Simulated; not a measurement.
# Ta2P2, r2SCAN with spin-orbit coupling: a self-consistent calculation at fixed positions

Program: an electronic-structure code (development build), plane waves with its own PAW datasets. The cell matches entry 9008974 of the Crystallography Open Database, at 0.972 times its volume per atom.

## Input

Lengths are in Å, energies in eV and positions fractional. Keys for the starting density, mixing and convergence are left out.

```yaml
crystal:
  lattice:
    - [0.0, 3.298936, 0.0]
    - [3.298936, 0.0, 0.0]
    - [1.649468, 1.649468, -5.641874]
  atoms:
    - { symbol: Ta, position: [0.0, 0.0, 0.0] }
    - { symbol: Ta, position: [0.75, 0.25, 0.5] }
    - { symbol: P, position: [0.5, 0.5, 0.0] }
    - { symbol: P, position: [0.25, 0.75, 0.5] }
kpoints:
  mp_grid: { grid: [6, 6, 3], shift: [0.0, 0.0, 0.0] }
magnetization:
  noncollinear: true
  spin_orbit: true
scf:
  occupations: { method: fermi_dirac }
hamiltonian:
  pseudopotentials: { kind: paw_fr }
  xc: r2scan
basis:
  ecutwfc: 500
```

## Result

- Free energy: -21358.9770 eV per cell, -5339.7442 eV per atom (its zero depends on the PAW datasets)
- Energy extrapolated to zero smearing: -21358.9539 eV per cell
- Valence electrons: 36
- k-points at the start of the run: 34
- Spin: spinor wavefunctions, with every site's spin moment under 0.01 μB

Electrons near each atom are the smooth valence density's integral over a sphere (radii in Å: Ta 1.40, P 1.39). The spheres may overlap, only waves up to 11 Å⁻¹ are summed, and the values aren't ionic charges.

| Atom | Electrons |
|---|---|
| Ta 1 | 11.65 |
| Ta 2 | 11.65 |
| P 3 | 5.34 |
| P 4 | 5.34 |

Long-wave Fourier components of the smooth valence density, as the integral over the cell of the density times exp(-iG·r), in electrons:

| h k l | d, Å | Re | Im |
|---|---|---|---|
| 0 1 0 | 3.166 | 5.02 | -5.02 |
| 0 1 1 | 3.166 | 5.03 | 5.03 |
| 1 0 0 | 3.166 | 5.02 | 5.02 |
| 1 0 1 | 3.166 | 5.03 | -5.03 |
| 0 0 2 | 2.821 | 15.4 | 0.00 |
| 0 1 2 | 2.480 | 3.99 | -3.99 |
| 0 1 -1 | 2.480 | 3.99 | 3.99 |
| 1 0 2 | 2.480 | 3.99 | 3.99 |
| 1 0 -1 | 2.480 | 3.99 | -3.99 |
| 1 1 0 | 2.156 | 9.03 | 0.00 |
| 1 1 2 | 2.156 | 9.04 | 0.00 |
| 1 -1 1 | 2.156 | 9.02 | 0.00 |
| 1 -1 -1 | 2.156 | 9.02 | 0.00 |
| 0 1 3 | 1.863 | 2.77 | 2.77 |

This state isn't known to be the ground state.
